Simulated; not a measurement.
# Ru2SbSi2, r2SCAN: a self-consistent calculation at fixed positions

Program: an electronic-structure code (development build), plane waves with its own PAW datasets. The cell is a known structure type with other elements put in, at an estimated volume. It was generated, and needn't be a real material.

## Input

Lengths are in Å, energies in eV and positions fractional. Keys for the starting density, mixing and convergence are left out.

```yaml
crystal:
  lattice:
    - [0.0, 4.191253, 0.0]
    - [4.191253, 0.0, 0.0]
    - [2.095626, 2.095626, -4.797886]
  atoms:
    - { symbol: Ru, position: [0.75, 0.25, 0.5] }
    - { symbol: Ru, position: [0.25, 0.75, 0.5] }
    - { symbol: Sb, position: [0.0, 0.0, 0.0] }
    - { symbol: Si, position: [0.375, 0.375, 0.25] }
    - { symbol: Si, position: [0.625, 0.625, 0.75] }
kpoints:
  mp_grid: { grid: [5, 5, 4], shift: [0.0, 0.0, 0.0] }
magnetization:
  spin_polarized: false
scf:
  occupations: { method: tetrahedron }
  lower_state_search: "off"
hamiltonian:
  pseudopotentials: { kind: paw }
  xc: r2scan
basis:
  ecutwfc: 500
```

## Result

- Free energy: -19559.3229 eV per cell, -3911.8646 eV per atom (its zero depends on the PAW datasets)
- Valence electrons: 55
- k-points at the start of the run: 33
- Spin: not polarised

Electrons near each atom are the smooth valence density's integral over a sphere (radii in Å: Ru 1.40, Sb 1.40, Si 1.40). The spheres may overlap, only waves up to 11 Å⁻¹ are summed, and the values aren't ionic charges.

| Atom | Electrons |
|---|---|
| Ru 1 | 15.36 |
| Ru 2 | 15.36 |
| Sb 3 | 12.89 |
| Si 4 | 3.85 |
| Si 5 | 3.85 |

Long-wave Fourier components of the smooth valence density, as its integral over the cell times exp(-iG·r), in electrons:

| h k l | d, Å | Re | Im |
|---|---|---|---|
| 0 0 1 | 4.798 | -14.3 | 0.00 |
| 0 1 0 | 3.841 | 7.88 | 0.00 |
| 0 1 1 | 3.841 | 7.88 | 0.00 |
| 1 0 0 | 3.841 | 7.88 | 0.00 |
| 1 0 1 | 3.841 | 7.88 | 0.00 |
| 1 1 1 | 2.964 | -8.35 | 0.00 |
| 1 -1 0 | 2.964 | -8.34 | 0.00 |
| 0 1 2 | 2.543 | 8.45 | 0.00 |
| 0 1 -1 | 2.543 | 8.45 | 0.00 |
| 1 0 2 | 2.543 | 8.45 | 0.00 |
| 1 0 -1 | 2.543 | 8.45 | 0.00 |
| 1 1 0 | 2.521 | 23.6 | 0.00 |
| 1 1 2 | 2.521 | 23.6 | 0.00 |
| 1 -1 1 | 2.521 | 23.6 | 0.00 |

This state isn't known to be the ground state.
